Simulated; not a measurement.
# KBa2MgO6, Hartree-Fock: a self-consistent calculation at fixed positions

Program: an electronic-structure code (development build), plane waves with its own PAW datasets. The cell is a known structure type with other elements put in, at an estimated volume. It was generated, and needn't be a real material.

## Input

Lengths are in Å, energies in eV and positions fractional. Keys for the starting density, mixing and convergence are left out.

```yaml
crystal:
  lattice:
    - [0.0, 4.274377, 4.274377]
    - [4.274377, 0.0, 4.274377]
    - [4.274377, 4.274377, 0.0]
  atoms:
    - { symbol: K, position: [0.5, 0.5, 0.5] }
    - { symbol: Ba, position: [0.25, 0.25, 0.25] }
    - { symbol: Ba, position: [0.75, 0.75, 0.75] }
    - { symbol: Mg, position: [0.0, 0.0, 0.0] }
    - { symbol: O, position: [0.776, 0.224, 0.224] }
    - { symbol: O, position: [0.224, 0.776, 0.224] }
    - { symbol: O, position: [0.224, 0.776, 0.776] }
    - { symbol: O, position: [0.776, 0.224, 0.776] }
    - { symbol: O, position: [0.224, 0.224, 0.776] }
    - { symbol: O, position: [0.776, 0.776, 0.224] }
kpoints:
  mp_grid: { grid: [2, 2, 2], shift: [0, 0, 0] }
magnetization:
  spin_polarized: false
scf:
  occupations: { method: fermi_dirac, width: 0.0416 }
hamiltonian:
  pseudopotentials: { kind: paw }
  xc: hf
basis:
  ecutwfc: 420
```

## Result

The hybrid ran on the mesh above. Its free energy and density were then corrected to a 4×4×4 mesh, by adding the change that a PBE run showed between the two meshes.

- Free energy: -18537.0324 eV per cell, -1853.7032 eV per atom (its zero depends on the PAW datasets)
- Valence electrons: 75
- k-points at the start of the run: 3
- Spin: not polarised

Electrons near each atom are the smooth valence density's integral over a sphere (radii in Å: K 1.40, Ba 1.40, Mg 1.40, O 0.95). The spheres may overlap, only waves up to 11 Å⁻¹ are summed, and the values aren't ionic charges.

| Atom | Electrons |
|---|---|
| K 1 | 8.22 |
| Ba 2 | 7.26 |
| Ba 3 | 7.26 |
| Mg 4 | 11.07 |
| O 5 | 5.50 |
| O 6 | 5.50 |
| O 7 | 5.50 |
| O 8 | 5.50 |
| O 9 | 5.50 |
| O 10 | 5.50 |

Long-wave Fourier components of the smooth valence density, as its integral over the cell times exp(-iG·r), in electrons:

| h k l | d, Å | Re | Im |
|---|---|---|---|
| 0 0 1 | 4.936 | 6.83 | 0.00 |
| 0 1 0 | 4.936 | 6.83 | 0.00 |
| 1 0 0 | 4.936 | 6.83 | 0.00 |
| 1 1 1 | 4.936 | 6.83 | 0.00 |
| 0 1 1 | 4.274 | 15.0 | 0.00 |
| 1 0 1 | 4.274 | 15.0 | 0.00 |
| 1 1 0 | 4.274 | 15.0 | 0.00 |
| 0 1 -1 | 3.022 | 11.3 | 0.00 |
| 1 0 -1 | 3.022 | 11.3 | 0.00 |
| 1 1 2 | 3.022 | 11.3 | 0.00 |
| 1 2 1 | 3.022 | 11.3 | 0.00 |
| 1 -1 0 | 3.022 | 11.3 | 0.00 |
| 2 1 1 | 3.022 | 11.3 | 0.00 |
| 0 1 2 | 2.578 | 1.17 | 0.00 |

This state isn't known to be the ground state.
